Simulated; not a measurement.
# Ba2H2Cl2, a composed functional: a self-consistent calculation at fixed positions

Program: an electronic-structure code (development build), plane waves with its own PAW datasets. The cell is strained, with displaced atoms. It was generated, and needn't be a real material.

## Input

Lengths are in Å, energies in eV and positions fractional. Keys for the starting density, mixing and convergence are left out.

```yaml
crystal:
  lattice:
    - [4.644132, -0.082444, -0.039252]
    - [-0.082444, 4.353639, 0.008659]
    - [-0.064131, 0.014147, 7.17399]
  atoms:
    - { symbol: Ba, position: [0.936209, 0.454101, 0.167096] }
    - { symbol: Ba, position: [0.48924, 0.042029, 0.811377] }
    - { symbol: H, position: [0.054932, 0.082763, 0.045186] }
    - { symbol: H, position: [0.50784, 0.543827, 0.986546] }
    - { symbol: Cl, position: [0.978807, 0.50125, 0.655908] }
    - { symbol: Cl, position: [0.466234, 0.984932, 0.369132] }
kpoints:
  mp_grid: { grid: [4, 4, 3], shift: [0.0, 0.0, 0.0] }
magnetization:
  spin_polarized: false
scf:
  occupations: { method: tetrahedron }
  lower_state_search: "off"
hamiltonian:
  pseudopotentials: { kind: paw }
  xc:
    exchange: { pbe: { weight: 1.0, kappa: 0.942, mu: 0.2211 } }
    correlation: lyp
basis:
  ecutwfc: 420
```

## Result

- Free energy: -14102.4518 eV per cell, -2350.4086 eV per atom (its zero depends on the PAW datasets)
- Valence electrons: 36
- k-points at the start of the run: 26
- Spin: not polarised

Electrons near each atom are the smooth valence density's integral over a sphere (radii in Å: Ba 1.40, H 0.66, Cl 1.28). The spheres may overlap, only waves up to 11 Å⁻¹ are summed, and the values aren't ionic charges.

| Atom | Electrons |
|---|---|
| Ba 1 | 7.43 |
| Ba 2 | 7.34 |
| H 3 | 0.74 |
| H 4 | 0.70 |
| Cl 5 | 6.21 |
| Cl 6 | 6.21 |

Long-wave Fourier components of the smooth valence density, as its integral over the cell times exp(-iG·r), in electrons:

| h k l | d, Å | Re | Im |
|---|---|---|---|
| 0 0 1 | 7.173 | 1.11 | 0.85 |
| 1 0 0 | 4.641 | -0.45 | 1.21 |
| 0 1 0 | 4.351 | -0.09 | -2.74 |
| 1 0 -1 | 3.928 | 0.23 | 2.59 |
| 1 0 1 | 3.866 | 1.54 | -0.76 |
| 0 1 1 | 3.726 | -1.08 | -0.86 |
| 0 1 -1 | 3.715 | -1.39 | -2.38 |
| 0 0 2 | 3.587 | -5.79 | -0.74 |
| 1 -1 0 | 3.234 | -13.6 | -2.42 |
| 1 1 0 | 3.118 | -12.3 | -4.18 |
| 1 -1 -1 | 2.965 | 2.32 | 0.79 |
| 1 -1 1 | 2.932 | 3.83 | -0.30 |
| 1 1 -1 | 2.869 | 5.78 | 0.47 |
| 1 0 -2 | 2.862 | -2.54 | 10.7 |

This state isn't known to be the ground state.
